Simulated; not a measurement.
# F5HgKAgCs2, PBE: a self-consistent calculation at fixed positions

Program: an electronic-structure code (development build), plane waves with its own PAW datasets. The cell is a crystal's, with a point defect. It was generated, and needn't be a real material.

## Input

Lengths are in Å, energies in eV and positions fractional. Keys for the starting density, mixing and convergence are left out.

```yaml
crystal:
  lattice:
    - [-0.003281, 4.824403, 4.756391]
    - [4.88157, 0.054053, 4.699057]
    - [4.910639, 4.796138, 0.024984]
  atoms:
    - { symbol: F, position: [0.770638, 0.199148, 0.244355] }
    - { symbol: F, position: [0.23648, 0.760154, 0.229177] }
    - { symbol: F, position: [0.233164, 0.768326, 0.770039] }
    - { symbol: F, position: [0.773071, 0.232968, 0.770349] }
    - { symbol: Hg, position: [0.217887, 0.221535, 0.782801] }
    - { symbol: F, position: [0.775051, 0.745926, 0.251562] }
    - { symbol: K, position: [0.485693, 0.500371, 0.508173] }
    - { symbol: Ag, position: [0.999304, 0.988243, 0.991639] }
    - { symbol: Cs, position: [0.277004, 0.220513, 0.244107] }
    - { symbol: Cs, position: [0.740004, 0.745704, 0.753317] }
kpoints:
  mp_grid: { grid: [3, 4, 3], shift: [0.5, 0.0, 0.5] }
magnetization:
  spin_polarized: false
scf:
  occupations: { method: fermi_dirac }
  lower_state_search: "off"
hamiltonian:
  pseudopotentials: { kind: paw }
  xc: pbe
basis:
  ecutwfc: 420
```

## Result

- Free energy: -38326.8973 eV per cell, -3832.6897 eV per atom (its zero depends on the PAW datasets)
- Energy extrapolated to zero smearing: -38326.8065 eV per cell
- Valence electrons: 101
- k-points at the start of the run: 19
- Spin: not polarised

Electrons near each atom are the smooth valence density's integral over a sphere (radii in Å: F 0.96, Hg 1.40, K 1.40, Ag 1.40, Cs 1.40). The spheres may overlap, only waves up to 11 Å⁻¹ are summed, and the values aren't ionic charges.

| Atom | Electrons |
|---|---|
| F 1 | 6.63 |
| F 2 | 6.64 |
| F 3 | 6.66 |
| F 4 | 6.65 |
| Hg 5 | 18.98 |
| F 6 | 6.65 |
| K 7 | 7.97 |
| Ag 8 | 18.45 |
| Cs 9 | 6.68 |
| Cs 10 | 6.68 |

Long-wave Fourier components of the smooth valence density, as its integral over the cell times exp(-iG·r), in electrons:

| h k l | d, Å | Re | Im |
|---|---|---|---|
| 1 0 0 | 5.574 | 15.4 | -10.8 |
| 1 1 1 | 5.569 | 17.6 | -8.32 |
| 0 0 1 | 5.528 | 15.8 | 11.2 |
| 0 1 0 | 5.484 | 17.0 | -8.49 |
| 0 1 1 | 4.898 | 35.0 | -0.42 |
| 1 0 1 | 4.783 | 34.6 | 0.10 |
| 1 1 0 | 4.715 | 15.8 | -2.94 |
| 1 1 2 | 3.431 | 23.6 | 1.65 |
| 1 -1 0 | 3.413 | 23.5 | -0.50 |
| 1 0 -1 | 3.408 | 8.28 | -5.73 |
| 2 1 1 | 3.387 | 8.39 | 0.03 |
| 1 2 1 | 3.385 | 8.46 | -1.38 |
| 0 1 -1 | 3.329 | 7.75 | -2.63 |
| 1 -1 -1 | 2.942 | 8.73 | -8.87 |

This state isn't known to be the ground state.
